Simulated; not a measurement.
# C2H6, PBE: a self-consistent calculation at fixed positions

Program: an electronic-structure code (development build), plane waves with its own PAW datasets. The system is an isolated atom, molecule or cluster in a periodic box.

## Input

Lengths are in Å, energies in eV and positions fractional. Keys for the starting density, mixing and convergence are left out.

```yaml
crystal:
  lattice:
    - [12.568199, 0.0, 0.0]
    - [0.0, 12.832307, 0.0]
    - [0.0, 0.0, 12.816972]
  atoms:
    - { symbol: C, position: [0.485358357, 0.462365129, 0.532401973] }
    - { symbol: C, position: [0.535692543, 0.544576634, 0.471403627] }
    - { symbol: H, position: [0.40814926, 0.489387545, 0.552844872] }
    - { symbol: H, position: [0.532720089, 0.448275931, 0.599772766] }
    - { symbol: H, position: [0.476478398, 0.399748944, 0.488664184] }
    - { symbol: H, position: [0.480372703, 0.600251056, 0.438278878] }
    - { symbol: H, position: [0.59185074, 0.587352945, 0.514190547] }
    - { symbol: H, position: [0.57627536, 0.518202286, 0.400227234] }
kpoints:
  mp_grid: { grid: [1, 1, 1], shift: [0.0, 0.0, 0.0] }
magnetization:
  spin_polarized: false
scf:
  occupations: { method: gaussian, width: 0.0513 }
  lower_state_search: "off"
hamiltonian:
  pseudopotentials: { kind: paw }
  xc: pbe
basis:
  ecutwfc: 420
```

## Result

- Free energy: -598.2544 eV per cell, -74.7818 eV per atom (its zero depends on the PAW datasets)
- Energy extrapolated to zero smearing: -598.2544 eV per cell
- Valence electrons: 14
- k-points at the start of the run: 1
- Spin: not polarised

Electrons near each atom are the smooth valence density's integral over a sphere (radii in Å: C 1.06, H 0.66). The spheres may overlap, only waves up to 11 Å⁻¹ are summed, and the values aren't ionic charges.

| Atom | Electrons |
|---|---|
| C 1 | 4.91 |
| C 2 | 4.78 |
| H 3 | 0.92 |
| H 4 | 0.91 |
| H 5 | 1.02 |
| H 6 | 0.89 |
| H 7 | 0.94 |
| H 8 | 0.87 |

Long-wave Fourier components of the smooth valence density, as its integral over the cell times exp(-iG·r), in electrons:

| h k l | d, Å | Re | Im |
|---|---|---|---|
| 0 1 0 | 12.832 | -12.8 | 0.41 |
| 0 0 1 | 12.817 | -13.0 | 0.06 |
| 1 0 0 | 12.568 | -13.0 | 0.89 |
| 0 1 1 | 9.068 | 12.6 | -0.50 |
| 0 1 -1 | 9.068 | 11.1 | -0.29 |
| 1 1 0 | 8.979 | 11.3 | -1.11 |
| 1 -1 0 | 8.979 | 12.5 | -0.50 |
| 1 0 1 | 8.974 | 12.6 | -0.85 |
| 1 0 -1 | 8.974 | 11.7 | -0.72 |
| 1 1 1 | 7.354 | -11.6 | 1.15 |
| 1 1 -1 | 7.354 | -9.26 | 0.86 |
| 1 -1 1 | 7.354 | -11.4 | 0.48 |
| 1 -1 -1 | 7.354 | -12.0 | 0.34 |
| 0 2 0 | 6.416 | 9.68 | -0.61 |

This state isn't known to be the ground state.
